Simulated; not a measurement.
# O, r2SCAN: a self-consistent calculation at fixed positions

Program: an electronic-structure code (development build), plane waves with its own PAW datasets. The system is an isolated atom, molecule or cluster in a periodic box.

## Input

Lengths are in Å, energies in eV and positions fractional. Keys for the starting density, mixing and convergence are left out.

```yaml
crystal:
  lattice:
    - [8.295491, 0.0, 0.0]
    - [0.0, 9.462376, 0.0]
    - [0.0, 0.0, 11.466581]
  atoms:
    - { symbol: O, position: [0.046884, 0.7088, 0.371703] }
kpoints:
  mp_grid: { grid: [1, 1, 1], shift: [0.0, 0.0, 0.0] }
magnetization:
  spin_polarized: false
scf:
  occupations: { method: fermi_dirac, width: 0.1275 }
  lower_state_search: "off"
hamiltonian:
  pseudopotentials: { kind: paw }
  xc: r2scan
basis:
  ecutwfc: 500
```

## Result

- Free energy: -560.7492 eV per cell, -560.7492 eV per atom (its zero depends on the PAW datasets)
- Energy extrapolated to zero smearing: -560.5057 eV per cell
- Valence electrons: 6
- k-points at the start of the run: 1
- Spin: not polarised

Electrons near each atom are the smooth valence density's integral over a sphere (radii in Å: O 0.95). The spheres may overlap, only waves up to 11 Å⁻¹ are summed, and the values aren't ionic charges.

| Atom | Electrons |
|---|---|
| O 1 | 5.02 |

Long-wave Fourier components of the smooth valence density, as its integral over the cell times exp(-iG·r), in electrons:

| h k l | d, Å | Re | Im |
|---|---|---|---|
| 0 0 1 | 11.467 | -4.04 | -4.21 |
| 0 1 0 | 9.462 | -1.48 | 5.58 |
| 1 0 0 | 8.296 | 5.46 | -1.66 |
| 0 1 1 | 7.298 | 4.92 | -2.72 |
| 0 1 -1 | 7.298 | -2.92 | -4.80 |
| 1 0 1 | 6.721 | -4.84 | -2.72 |
| 1 0 -1 | 6.721 | -2.52 | 4.95 |
| 1 1 0 | 6.238 | 0.20 | 5.48 |
| 1 -1 0 | 6.238 | -2.89 | -4.67 |
| 0 0 2 | 5.733 | -0.22 | 5.40 |
| 1 1 1 | 5.479 | 3.72 | -3.84 |
| 1 1 -1 | 5.479 | -3.99 | -3.56 |
| 1 -1 1 | 5.479 | -1.34 | 5.18 |
| 1 -1 -1 | 5.479 | 5.23 | 1.12 |

This state isn't known to be the ground state.
